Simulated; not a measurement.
# Y2V2O6, r2SCAN +U: a self-consistent calculation at fixed positions

Program: an electronic-structure code (development build), plane waves with its own PAW datasets. The cell is a known structure type with other elements put in, at an estimated volume. It was generated, and needn't be a real material.

## Input

Lengths are in Å, energies in eV and positions fractional. Keys for the starting density, mixing and convergence are left out.

```yaml
crystal:
  lattice:
    - [1.824978, 3.16095, 0.0]
    - [-1.824978, 3.16095, 0.0]
    - [0.0, 0.0, 10.434111]
  atoms:
    - { symbol: "Y", position: [0.0, 0.0, 0.0], spin: 0.0 }
    - { symbol: "Y", position: [0.0, 0.0, 0.5], spin: 0.0 }
    - { symbol: V, position: [0.3333, 0.3334, 0.25], spin: -2.0 }
    - { symbol: V, position: [0.6666, 0.6667, 0.75], spin: 2.0 }
    - { symbol: O, position: [0.0, 0.0, 0.25], spin: 0.0 }
    - { symbol: O, position: [0.0, 0.0, 0.75], spin: 0.0 }
    - { symbol: O, position: [0.3333, 0.3334, 0.077], spin: 0.0 }
    - { symbol: O, position: [0.6666, 0.6667, 0.577], spin: 0.0 }
    - { symbol: O, position: [0.3333, 0.3334, 0.423], spin: 0.0 }
    - { symbol: O, position: [0.6667, 0.6667, 0.923], spin: 0.0 }
kpoints:
  mp_grid: { grid: [6, 6, 2], shift: [0.0, 0.0, 0.0] }
magnetization:
  spin_polarized: true
scf:
  occupations: { method: fermi_dirac, width: 0.0728 }
hamiltonian:
  pseudopotentials: { kind: paw }
  xc: r2scan
  hubbard:
    projectors: atomic
    sites: [{ species: V, l: d, u_eff: 3.62 }]
    double_counting: amf
basis:
  ecutwfc: 500
```

## Result

- Free energy: -16982.1436 eV per cell, -1698.2144 eV per atom (its zero depends on the PAW datasets)
- Energy extrapolated to zero smearing: -16982.1436 eV per cell
- Valence electrons: 84
- k-points at the start of the run: 40
- Spin: collinear
- Total spin moment of the cell: about 0.0 μB

Electrons near each atom are the smooth valence density's integral over a sphere (radii in Å: Y 1.40, V 1.40, O 0.95). The spheres may overlap, only waves up to 11 Å⁻¹ are summed, and the values aren't ionic charges. The spin moments are the program's own, from other spheres that don't overlap.

| Atom | Electrons | Spin moment, μB |
|---|---|---|
| Y 1 | 9.07 | 0.00 |
| Y 2 | 9.08 | 0.00 |
| V 3 | 13.03 | -1.30 |
| V 4 | 13.03 | 1.30 |
| O 5 | 5.73 | -0.09 |
| O 6 | 5.73 | 0.09 |
| O 7 | 5.90 | -0.07 |
| O 8 | 5.90 | 0.07 |
| O 9 | 5.89 | -0.03 |
| O 10 | 5.89 | 0.03 |

Long-wave Fourier components of the smooth valence density, as the integral over the cell of the density times exp(-iG·r), in electrons:

| h k l | d, Å | Re | Im |
|---|---|---|---|
| 0 0 2 | 5.217 | -3.63 | -0.07 |
| 0 1 0 | 3.161 | 2.58 | 0.01 |
| 1 0 0 | 3.161 | 2.58 | 0.00 |
| 1 1 0 | 3.161 | 2.59 | 0.00 |
| 0 1 1 | 3.025 | -21.9 | 0.00 |
| 0 1 -1 | 3.025 | 21.9 | -0.01 |
| 1 0 1 | 3.025 | -21.9 | -0.01 |
| 1 0 -1 | 3.025 | 21.9 | 0.00 |
| 1 1 1 | 3.025 | 21.9 | 0.00 |
| 1 1 -1 | 3.025 | -22.0 | 0.01 |
| 0 1 2 | 2.703 | 3.65 | 0.05 |
| 0 1 -2 | 2.703 | 3.64 | -0.05 |
| 1 0 2 | 2.703 | 3.64 | 0.05 |
| 1 0 -2 | 2.703 | 3.65 | -0.05 |

This state isn't known to be the ground state.
